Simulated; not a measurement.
# ErS2Ba, r2SCAN: a self-consistent calculation at fixed positions

Program: an electronic-structure code (development build), plane waves with its own PAW datasets. The cell is a known structure type with other elements put in, at an estimated volume. It was generated, and needn't be a real material.

## Input

Lengths are in Å, energies in eV and positions fractional. Keys for the starting density, mixing and convergence are left out.

```yaml
crystal:
  lattice:
    - [4.15316, 0.0, 0.0]
    - [-2.07658, 3.596748, 0.0]
    - [-2.07658, 1.198916, 6.969381]
  atoms:
    - { symbol: Er, position: [0.0, 0.0, 0.0] }
    - { symbol: S, position: [0.25741, 0.74259, 0.77223] }
    - { symbol: S, position: [0.74259, 0.25741, 0.22777] }
    - { symbol: Ba, position: [0.5, 0.5, 0.5] }
kpoints:
  mp_grid: { grid: [5, 5, 3], shift: [0.5, 0.5, 0.0] }
magnetization:
  spin_polarized: false
scf:
  occupations: { method: fermi_dirac }
  lower_state_search: standard
hamiltonian:
  pseudopotentials: { kind: paw }
  xc: r2scan
basis:
  ecutwfc: 500
```

## Result

- Free energy: -19882.3097 eV per cell, -4970.5774 eV per atom (its zero depends on the PAW datasets)
- Energy extrapolated to zero smearing: -19882.1114 eV per cell
- Valence electrons: 44
- k-points at the start of the run: 24
- Spin: not polarised

Electrons near each atom are the smooth valence density's integral over a sphere (radii in Å: Er 1.40, S 1.32, Ba 1.40). The spheres may overlap, only waves up to 11 Å⁻¹ are summed, and the values aren't ionic charges.

| Atom | Electrons |
|---|---|
| Er 1 | 19.93 |
| S 2 | 5.43 |
| S 3 | 5.43 |
| Ba 4 | 7.43 |

Long-wave Fourier components of the smooth valence density, as its integral over the cell times exp(-iG·r), in electrons:

| h k l | d, Å | Re | Im |
|---|---|---|---|
| 0 0 1 | 6.969 | 13.5 | 0.00 |
| 0 1 0 | 3.545 | 11.2 | 0.00 |
| 1 0 0 | 3.545 | 11.2 | 0.00 |
| 1 -1 -1 | 3.545 | 11.2 | 0.00 |
| 0 0 2 | 3.485 | 13.7 | 0.00 |
| 0 1 1 | 3.401 | 13.4 | 0.00 |
| 1 0 -1 | 3.401 | 13.4 | 0.00 |
| 1 -1 0 | 3.401 | 13.4 | 0.00 |
| 0 1 -1 | 2.963 | 23.1 | 0.00 |
| 1 0 1 | 2.963 | 23.1 | 0.00 |
| 1 -1 -2 | 2.963 | 23.1 | 0.00 |
| 0 1 2 | 2.727 | 9.87 | 0.00 |
| 1 0 -2 | 2.727 | 9.87 | 0.00 |
| 1 -1 1 | 2.727 | 9.87 | 0.00 |

This state isn't known to be the ground state.
